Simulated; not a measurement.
# TiMn3N, a composed functional: a self-consistent calculation at fixed positions

Program: an electronic-structure code (development build), plane waves with its own PAW datasets. The cell is a known structure type with other elements put in, at an estimated volume. It was generated, and needn't be a real material.

## Input

Lengths are in Å, energies in eV and positions fractional. Keys for the starting density, mixing and convergence are left out.

```yaml
crystal:
  lattice:
    - [4.010926, 0.0, 0.0]
    - [0.0, 4.010926, 0.0]
    - [0.0, 0.0, 4.010926]
  atoms:
    - { symbol: Ti, position: [0.0, 0.0, 0.0], spin: 1.0 }
    - { symbol: Mn, position: [0.0, 0.5, 0.5], spin: 4.5 }
    - { symbol: Mn, position: [0.5, 0.0, 0.5], spin: 4.5 }
    - { symbol: Mn, position: [0.5, 0.5, 0.0], spin: 4.5 }
    - { symbol: "N", position: [0.5, 0.5, 0.5] }
kpoints:
  mp_grid: { grid: [5, 5, 5], shift: [0.0, 0.0, 0.0] }
magnetization:
  spin_polarized: true
scf:
  occupations: { method: tetrahedron }
hamiltonian:
  pseudopotentials: { kind: paw }
  xc:
    exchange: { pbe: { weight: 1.0, kappa: 1.063, mu: 0.159 } }
    correlation: pbesol
basis:
  ecutwfc: 420
```

## Result

- Free energy: -14518.2219 eV per cell, -2903.6444 eV per atom (its zero depends on the PAW datasets)
- Valence electrons: 62
- k-points at the start of the run: 10
- Spin: collinear
- Total spin moment of the cell: about 6.5 μB

Electrons near each atom are the smooth valence density's integral over a sphere (radii in Å: Ti 1.40, Mn 1.40, N 1.02). The spheres may overlap, only waves up to 11 Å⁻¹ are summed, and the values aren't ionic charges. The spin moments are the program's own, from other spheres that don't overlap.

| Atom | Electrons | Spin moment, μB |
|---|---|---|
| Ti 1 | 10.83 | -1.14 |
| Mn 2 | 14.76 | 2.39 |
| Mn 3 | 14.76 | 2.39 |
| Mn 4 | 14.76 | 2.39 |
| N 5 | 5.03 | -0.07 |

Long-wave Fourier components of the smooth valence density, as its integral over the cell times exp(-iG·r), in electrons:

| h k l | d, Å | Re | Im |
|---|---|---|---|
| 0 0 1 | 4.011 | -7.12 | 0.00 |
| 0 1 0 | 4.011 | -7.12 | 0.00 |
| 1 0 0 | 4.011 | -7.12 | 0.00 |
| 0 1 1 | 2.836 | 0.04 | 0.00 |
| 0 1 -1 | 2.836 | 0.04 | 0.00 |
| 1 0 1 | 2.836 | 0.04 | 0.00 |
| 1 0 -1 | 2.836 | 0.04 | 0.00 |
| 1 1 0 | 2.836 | 0.04 | 0.00 |
| 1 -1 0 | 2.836 | 0.04 | 0.00 |
| 1 1 1 | 2.316 | 28.8 | 0.00 |
| 1 1 -1 | 2.316 | 28.8 | 0.00 |
| 1 -1 1 | 2.316 | 28.8 | 0.00 |
| 1 -1 -1 | 2.316 | 28.8 | 0.00 |
| 0 0 2 | 2.006 | 29.4 | 0.00 |

This state isn't known to be the ground state.
